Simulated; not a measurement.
# PrPd, PBE: a self-consistent calculation at fixed positions

Program: an electronic-structure code (development build), plane waves with its own PAW datasets. The cell is a known structure type with other elements put in, then strained and with its atoms displaced. It was generated, and needn't be a real material.

## Input

Lengths are in Å, energies in eV and positions fractional. Keys for the starting density, mixing and convergence are left out.

```yaml
crystal:
  lattice:
    - [-0.016878, 2.86306, 2.868721]
    - [2.867067, 0.00787, 2.843973]
    - [2.900751, 2.871995, -0.025814]
  atoms:
    - { symbol: Pr, position: [0.953502, 0.032865, 0.006948] }
    - { symbol: Pd, position: [0.522503, 0.512167, 0.448217] }
kpoints:
  mp_grid: { grid: [5, 6, 5], shift: [0.5, 0.0, 0.5] }
magnetization:
  spin_polarized: false
scf:
  occupations: { method: fermi_dirac }
  lower_state_search: "off"
hamiltonian:
  pseudopotentials: { kind: paw }
  xc: pbe
basis:
  ecutwfc: 420
```

## Result

- Free energy: -13907.9835 eV per cell, -6953.9918 eV per atom (its zero depends on the PAW datasets)
- Energy extrapolated to zero smearing: -13907.7749 eV per cell
- Valence electrons: 31
- k-points at the start of the run: 76
- Spin: not polarised

Electrons near each atom are the smooth valence density's integral over a sphere (radii in Å: Pr 1.40, Pd 1.40). The spheres may overlap, only waves up to 11 Å⁻¹ are summed, and the values aren't ionic charges.

| Atom | Electrons |
|---|---|
| Pr 1 | 10.56 |
| Pd 2 | 17.46 |

Long-wave Fourier components of the smooth valence density, as its integral over the cell times exp(-iG·r), in electrons:

| h k l | d, Å | Re | Im |
|---|---|---|---|
| 0 0 1 | 3.346 | -5.51 | -4.34 |
| 1 0 0 | 3.332 | -6.31 | 3.65 |
| 1 1 1 | 3.306 | -6.10 | -1.08 |
| 0 1 0 | 3.294 | -6.26 | -0.35 |
| 0 1 1 | 2.892 | 16.1 | 1.48 |
| 1 1 0 | 2.869 | 16.2 | -1.98 |
| 1 0 1 | 2.864 | 16.1 | 3.33 |
| 1 0 -1 | 2.055 | 9.30 | -2.60 |
| 1 1 2 | 2.041 | 9.45 | 3.19 |
| 1 -1 0 | 2.029 | 9.72 | 0.71 |
| 0 1 -1 | 2.027 | 9.40 | -3.35 |
| 2 1 1 | 2.026 | 9.88 | 0.56 |
| 1 2 1 | 2.019 | 9.92 | -0.17 |
| 0 1 2 | 1.752 | -3.49 | -3.63 |

This state isn't known to be the ground state.
